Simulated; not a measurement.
# CoCr, PBE: a self-consistent calculation at fixed positions

Program: an electronic-structure code (development build), plane waves with its own PAW datasets. The cell is a known structure type with other elements put in, at an estimated volume. It was generated, and needn't be a real material.

## Input

Lengths are in Å, energies in eV and positions fractional. Keys for the starting density, mixing and convergence are left out.

```yaml
crystal:
  lattice:
    - [2.87176601, 0.0, 0.0]
    - [0.0, 2.87176601, 0.0]
    - [0.0, 0.0, 2.87176601]
  atoms:
    - { symbol: Co, position: [0.0, 0.0, 0.0], spin: 2.31, spin_axis: [-0.80185, 0.476, 0.36119] }
    - { symbol: Cr, position: [0.5, 0.5, 0.5], spin: 2.31, spin_axis: [0.26866, 0.12671, -0.95487] }
kpoints:
  mp_grid: { grid: [6, 6, 6], shift: [0.0, 0.0, 0.0] }
magnetization:
  noncollinear: true
  spin_orbit: false
scf:
  occupations: { method: fermi_dirac, width: 0.1289 }
hamiltonian:
  pseudopotentials: { kind: paw }
  xc: pbe
basis:
  ecutwfc: 420
```

## Result

The moments were held by a constraint that the input above leaves out: spin_locking {"lock_directions": true}.

- Free energy: -8503.3245 eV per cell, -4251.6622 eV per atom (its zero depends on the PAW datasets)
- Energy extrapolated to zero smearing: -8503.2032 eV per cell
- Valence electrons: 31
- k-points at the start of the run: 20
- Spin: spinor wavefunctions
- Total spin moment of the cell: about (-0.2, 0.6, -1.3) μB

Electrons near each atom are the smooth valence density's integral over a sphere (radii in Å: Co 1.39, Cr 1.40). The spheres may overlap, only waves up to 11 Å⁻¹ are summed, and the values aren't ionic charges. The spin moments are the program's own, under a smooth weight round each atom that overlaps its neighbours', so an atom can show some of a neighbour's spin and they needn't add up to the total.

| Atom | Electrons | Spin moment (x, y, z), μB |
|---|---|---|
| Co 1 | 16.95 | -0.61, 0.38, 0.22 |
| Cr 2 | 13.60 | 0.40, 0.19, -1.42 |

Long-wave Fourier components of the smooth valence density, as the integral over the cell of the density times exp(-iG·r), in electrons:

| h k l | d, Å | Re | Im |
|---|---|---|---|
| 0 0 1 | 2.872 | 3.22 | 0.00 |
| 0 1 0 | 2.872 | 3.22 | 0.00 |
| 1 0 0 | 2.872 | 3.22 | 0.00 |
| 0 1 1 | 2.031 | 16.3 | 0.00 |
| 0 1 -1 | 2.031 | 16.3 | 0.00 |
| 1 0 1 | 2.031 | 16.3 | 0.00 |
| 1 0 -1 | 2.031 | 16.3 | 0.00 |
| 1 1 0 | 2.031 | 16.3 | 0.00 |
| 1 -1 0 | 2.031 | 16.3 | 0.00 |
| 1 1 1 | 1.658 | 2.71 | 0.00 |
| 1 1 -1 | 1.658 | 2.71 | 0.00 |
| 1 -1 1 | 1.658 | 2.71 | 0.00 |
| 1 -1 -1 | 1.658 | 2.71 | 0.00 |
| 0 0 2 | 1.436 | 10.8 | 0.00 |
